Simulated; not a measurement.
# C4B2N2, a composed functional: a self-consistent calculation at fixed positions

Program: an electronic-structure code (development build), plane waves with its own PAW datasets. The cell is strained, with displaced atoms. It was generated, and needn't be a real material.

## Input

Lengths are in Å, energies in eV and positions fractional. Keys for the starting density, mixing and convergence are left out.

```yaml
crystal:
  lattice:
    - [3.44417, 0.002139, -0.001477]
    - [0.002166, 3.494204, -0.003185]
    - [-0.001477, -0.003145, 3.442987]
  atoms:
    - { symbol: C, position: [0.498609, 0.260157, 0.243337] }
    - { symbol: C, position: [0.494977, 0.744315, 0.751544] }
    - { symbol: B, position: [0.007183, 0.764247, 0.249512] }
    - { symbol: B, position: [0.998686, 0.262439, 0.747275] }
    - { symbol: "N", position: [0.254523, 0.999878, 0.006105] }
    - { symbol: "N", position: [0.737904, 0.994761, 0.498806] }
    - { symbol: C, position: [0.754582, 0.504787, 0.000784] }
    - { symbol: C, position: [0.260687, 0.501023, 0.501108] }
kpoints:
  mp_grid: { grid: [3, 3, 3], shift: [0, 0, 0] }
magnetization:
  spin_polarized: false
scf:
  occupations: { method: fermi_dirac }
hamiltonian:
  pseudopotentials: { kind: paw }
  xc: { exchange: pbesol, correlation: pbesol, exx: { coeff: 0.085 } }
basis:
  ecutwfc: 420
```

## Result

The hybrid ran on the mesh above. Its free energy and density were then corrected to a 5×5×5 mesh, by adding the change that a PBEsol run showed between the two meshes.

- Free energy: -2053.4726 eV per cell, -256.6841 eV per atom (its zero depends on the PAW datasets)
- Valence electrons: 32
- k-points at the start of the run: 14
- Spin: not polarised

Electrons near each atom are the smooth valence density's integral over a sphere (radii in Å: C 1.06, B 1.15, N 1.02). The spheres may overlap, only waves up to 11 Å⁻¹ are summed, and the values aren't ionic charges.

| Atom | Electrons |
|---|---|
| C 1 | 4.92 |
| C 2 | 4.95 |
| B 3 | 4.97 |
| B 4 | 4.76 |
| N 5 | 5.70 |
| N 6 | 5.63 |
| C 7 | 5.04 |
| C 8 | 5.09 |

Long-wave Fourier components of the smooth valence density, as the integral over the cell of the density times exp(-iG·r), in electrons:

| h k l | d, Å | Re | Im |
|---|---|---|---|
| 0 1 0 | 3.494 | 1.43 | 0.24 |
| 1 0 0 | 3.444 | -2.08 | -0.16 |
| 0 0 1 | 3.443 | 0.09 | -0.16 |
| 0 1 -1 | 2.455 | 1.32 | 0.19 |
| 1 1 0 | 2.454 | -0.10 | 0.00 |
| 1 -1 0 | 2.451 | -0.02 | -0.01 |
| 0 1 1 | 2.450 | -1.31 | -0.34 |
| 1 0 -1 | 2.436 | 0.30 | -1.54 |
| 1 0 1 | 2.434 | 0.14 | -1.54 |
| 1 1 -1 | 2.000 | -3.65 | -6.92 |
| 1 -1 1 | 1.998 | -3.85 | -7.26 |
| 1 1 1 | 1.997 | 3.63 | -7.10 |
| 1 -1 -1 | 1.996 | 3.76 | -6.95 |
| 0 2 0 | 1.747 | 2.73 | 0.22 |

This state isn't known to be the ground state.
